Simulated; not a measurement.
# OC2F6, LC-ωPBE: a self-consistent calculation at fixed positions

Program: an electronic-structure code (development build), plane waves with its own PAW datasets. The system is an isolated atom, molecule or cluster in a periodic box.

## Input

Lengths are in Å, energies in eV and positions fractional. Keys for the starting density, mixing and convergence are left out.

```yaml
crystal:
  lattice:
    - [11.426628, 0.0, 0.0]
    - [0.0, 11.628174, 0.0]
    - [0.0, 0.0, 11.306085]
  atoms:
    - { symbol: O, position: [0.428683855, 0.47412851, 0.377257629] }
    - { symbol: C, position: [0.437987272, 0.522455461, 0.490657975] }
    - { symbol: C, position: [0.562612925, 0.52886293, 0.531192474] }
    - { symbol: F, position: [0.453771173, 0.366807963, 0.381977198] }
    - { symbol: F, position: [0.392494007, 0.633192037, 0.48582239] }
    - { symbol: F, position: [0.373277835, 0.470849928, 0.575625776] }
    - { symbol: F, position: [0.615157003, 0.419609029, 0.550133497] }
    - { symbol: F, position: [0.570402913, 0.59697633, 0.622742371] }
    - { symbol: F, position: [0.626722165, 0.579084242, 0.445209139] }
kpoints:
  mp_grid: { grid: [1, 1, 1], shift: [0, 0, 0] }
magnetization:
  spin_polarized: false
scf:
  occupations: { method: fixed }
hamiltonian:
  pseudopotentials: { kind: paw }
  xc: lc_wpbe
basis:
  ecutwfc: 420
```

## Result

- Free energy: -5919.2202 eV per cell, -657.6911 eV per atom (its zero depends on the PAW datasets)
- Valence electrons: 56
- k-points at the start of the run: 1
- Spin: not polarised

Electrons near each atom are the smooth valence density's integral over a sphere (radii in Å: O 0.95, C 1.06, F 0.96). The spheres may overlap, only waves up to 11 Å⁻¹ are summed, and the values aren't ionic charges.

| Atom | Electrons |
|---|---|
| O 1 | 6.12 |
| C 2 | 5.41 |
| C 3 | 5.64 |
| F 4 | 6.94 |
| F 5 | 6.81 |
| F 6 | 6.85 |
| F 7 | 6.78 |
| F 8 | 6.90 |
| F 9 | 6.86 |

Long-wave Fourier components of the smooth valence density, as its integral over the cell times exp(-iG·r), in electrons:

| h k l | d, Å | Re | Im |
|---|---|---|---|
| 0 1 0 | 11.628 | -46.9 | 2.90 |
| 1 0 0 | 11.427 | -45.1 | -1.28 |
| 0 0 1 | 11.306 | -47.5 | -1.07 |
| 1 1 0 | 8.150 | 36.2 | -1.02 |
| 1 -1 0 | 8.150 | 39.0 | 2.55 |
| 0 1 1 | 8.106 | 36.1 | -3.18 |
| 0 1 -1 | 8.106 | 43.5 | -3.56 |
| 1 0 1 | 8.037 | 34.6 | 2.40 |
| 1 0 -1 | 8.037 | 41.2 | -0.76 |
| 1 1 1 | 6.611 | -25.0 | 2.01 |
| 1 1 -1 | 6.611 | -37.6 | 1.91 |
| 1 -1 1 | 6.611 | -33.6 | -4.11 |
| 1 -1 -1 | 6.611 | -30.4 | -1.06 |
| 0 2 0 | 5.814 | 25.2 | -4.06 |

This state isn't known to be the ground state.
